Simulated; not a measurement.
# AsI6K2, r2SCAN: a self-consistent calculation at fixed positions

Program: an electronic-structure code (development build), plane waves with its own PAW datasets. The cell is a known structure type with other elements put in, then strained and with its atoms displaced. It was generated, and needn't be a real material.

## Input

Lengths are in Å, energies in eV and positions fractional. Keys for the starting density, mixing and convergence are left out.

```yaml
crystal:
  lattice:
    - [0.071563, 5.559525, 5.533048]
    - [5.567826, -0.145275, 5.749886]
    - [5.45232, 5.660856, -0.029769]
  atoms:
    - { symbol: As, position: [0.990345, 0.00846, 0.02358] }
    - { symbol: I, position: [0.729202, 0.271378, 0.751922] }
    - { symbol: I, position: [0.788215, 0.241702, 0.218208] }
    - { symbol: I, position: [0.236746, 0.734316, 0.200267] }
    - { symbol: I, position: [0.285519, 0.75153, 0.726915] }
    - { symbol: I, position: [0.742643, 0.834539, 0.256324] }
    - { symbol: I, position: [0.224437, 0.279073, 0.753786] }
    - { symbol: K, position: [0.768412, 0.712155, 0.771784] }
    - { symbol: K, position: [0.244297, 0.245637, 0.235005] }
kpoints:
  mp_grid: { grid: [3, 3, 3], shift: [0.5, 0.5, 0.5] }
magnetization:
  spin_polarized: false
scf:
  occupations: { method: fermi_dirac }
  lower_state_search: "off"
hamiltonian:
  pseudopotentials: { kind: paw }
  xc: r2scan
total_charge: 2
basis:
  ecutwfc: 500
```

## Result

- Free energy: -53131.5658 eV per cell, -5903.5073 eV per atom (its zero depends on the PAW datasets)
- Energy extrapolated to zero smearing: -53131.4164 eV per cell
- Valence electrons: 133
- k-points at the start of the run: 14
- Spin: not polarised

Electrons near each atom are the smooth valence density's integral over a sphere (radii in Å: As 1.40, I 1.40, K 1.40). The spheres may overlap, only waves up to 11 Å⁻¹ are summed, and the values aren't ionic charges.

| Atom | Electrons |
|---|---|
| As 1 | 14.27 |
| I 2 | 14.92 |
| I 3 | 15.12 |
| I 4 | 15.06 |
| I 5 | 14.91 |
| I 6 | 15.11 |
| I 7 | 14.94 |
| K 8 | 7.77 |
| K 9 | 7.76 |

Long-wave Fourier components of the smooth valence density, as its integral over the cell times exp(-iG·r), in electrons:

| h k l | d, Å | Re | Im |
|---|---|---|---|
| 0 1 0 | 6.650 | 14.2 | -2.71 |
| 0 0 1 | 6.467 | 20.3 | -0.99 |
| 1 1 1 | 6.431 | 27.5 | -2.17 |
| 1 0 0 | 6.320 | 15.7 | 0.78 |
| 1 0 1 | 5.679 | 28.4 | -7.16 |
| 1 1 0 | 5.650 | 27.9 | 2.30 |
| 0 1 1 | 5.472 | 23.4 | -16.6 |
| 0 1 -1 | 4.095 | 0.26 | 11.3 |
| 1 2 1 | 3.998 | 3.13 | 19.2 |
| 1 -1 0 | 3.954 | -2.92 | 13.1 |
| 1 1 2 | 3.927 | 0.65 | -21.7 |
| 2 1 1 | 3.921 | 1.56 | -10.8 |
| 1 0 -1 | 3.867 | 0.66 | 7.39 |
| 1 2 0 | 3.474 | 1.53 | 4.50 |

This state isn't known to be the ground state.
